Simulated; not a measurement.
# Os4Te8, r2SCAN: a self-consistent calculation at fixed positions

Program: an electronic-structure code (development build), plane waves with its own PAW datasets. The cell is a crystal's, with a point defect. It was generated, and needn't be a real material.

## Input

Lengths are in Å, energies in eV and positions fractional. Keys for the starting density, mixing and convergence are left out.

```yaml
crystal:
  lattice:
    - [6.243567, -0.012666, -0.009293]
    - [-0.012666, 6.240909, -0.00255]
    - [-0.009293, -0.00255, 6.269967]
  atoms:
    - { symbol: Os, position: [0.984853, 0.001809, 0.005326] }
    - { symbol: Te, position: [0.502672, 0.972962, 0.479763] }
    - { symbol: Os, position: [0.485805, 0.487695, 0.998284] }
    - { symbol: Os, position: [0.031209, 0.503807, 0.498377] }
    - { symbol: Te, position: [0.387719, 0.371377, 0.385702] }
    - { symbol: Te, position: [0.129819, 0.609392, 0.881534] }
    - { symbol: Te, position: [0.90885, 0.112274, 0.633284] }
    - { symbol: Te, position: [0.618215, 0.864012, 0.12883] }
    - { symbol: Os, position: [0.606151, 0.604892, 0.593314] }
    - { symbol: Te, position: [0.876946, 0.365372, 0.13481] }
    - { symbol: Te, position: [0.116894, 0.887043, 0.367507] }
    - { symbol: Te, position: [0.361862, 0.103884, 0.856863] }
kpoints:
  mp_grid: { grid: [3, 3, 3], shift: [0.5, 0.5, 0.0] }
magnetization:
  spin_polarized: false
scf:
  occupations: { method: fermi_dirac }
  lower_state_search: "off"
hamiltonian:
  pseudopotentials: { kind: paw }
  xc: r2scan
basis:
  ecutwfc: 500
```

## Result

- Free energy: -101538.1915 eV per cell, -8461.5160 eV per atom (its zero depends on the PAW datasets)
- Energy extrapolated to zero smearing: -101538.0970 eV per cell
- Valence electrons: 192
- k-points at the start of the run: 14
- Spin: not polarised

Electrons near each atom are the smooth valence density's integral over a sphere (radii in Å: Os 1.40, Te 1.40). The spheres may overlap, only waves up to 11 Å⁻¹ are summed, and the values aren't ionic charges.

| Atom | Electrons |
|---|---|
| Os 1 | 15.36 |
| Te 2 | 14.77 |
| Os 3 | 15.13 |
| Os 4 | 15.17 |
| Te 5 | 14.63 |
| Te 6 | 14.42 |
| Te 7 | 14.45 |
| Te 8 | 14.51 |
| Os 9 | 15.01 |
| Te 10 | 14.40 |
| Te 11 | 14.55 |
| Te 12 | 14.40 |

Long-wave Fourier components of the smooth valence density, as its integral over the cell times exp(-iG·r), in electrons:

| h k l | d, Å | Re | Im |
|---|---|---|---|
| 0 0 1 | 6.270 | -2.79 | -3.69 |
| 1 0 0 | 6.244 | 0.52 | -6.12 |
| 0 1 0 | 6.241 | 0.13 | 0.47 |
| 1 0 -1 | 4.431 | -2.40 | -0.03 |
| 0 1 -1 | 4.425 | -0.62 | -1.57 |
| 1 -1 0 | 4.423 | 5.44 | 6.55 |
| 0 1 1 | 4.421 | 4.21 | -1.99 |
| 1 0 1 | 4.418 | 8.21 | 3.93 |
| 1 1 0 | 4.405 | 4.02 | -1.69 |
| 1 -1 -1 | 3.617 | 7.48 | -0.67 |
| 1 -1 1 | 3.612 | 7.39 | 2.42 |
| 1 1 -1 | 3.609 | 12.2 | 1.35 |
| 1 1 1 | 3.600 | 10.3 | 3.06 |
| 0 0 2 | 3.135 | 38.3 | 2.86 |

This state isn't known to be the ground state.
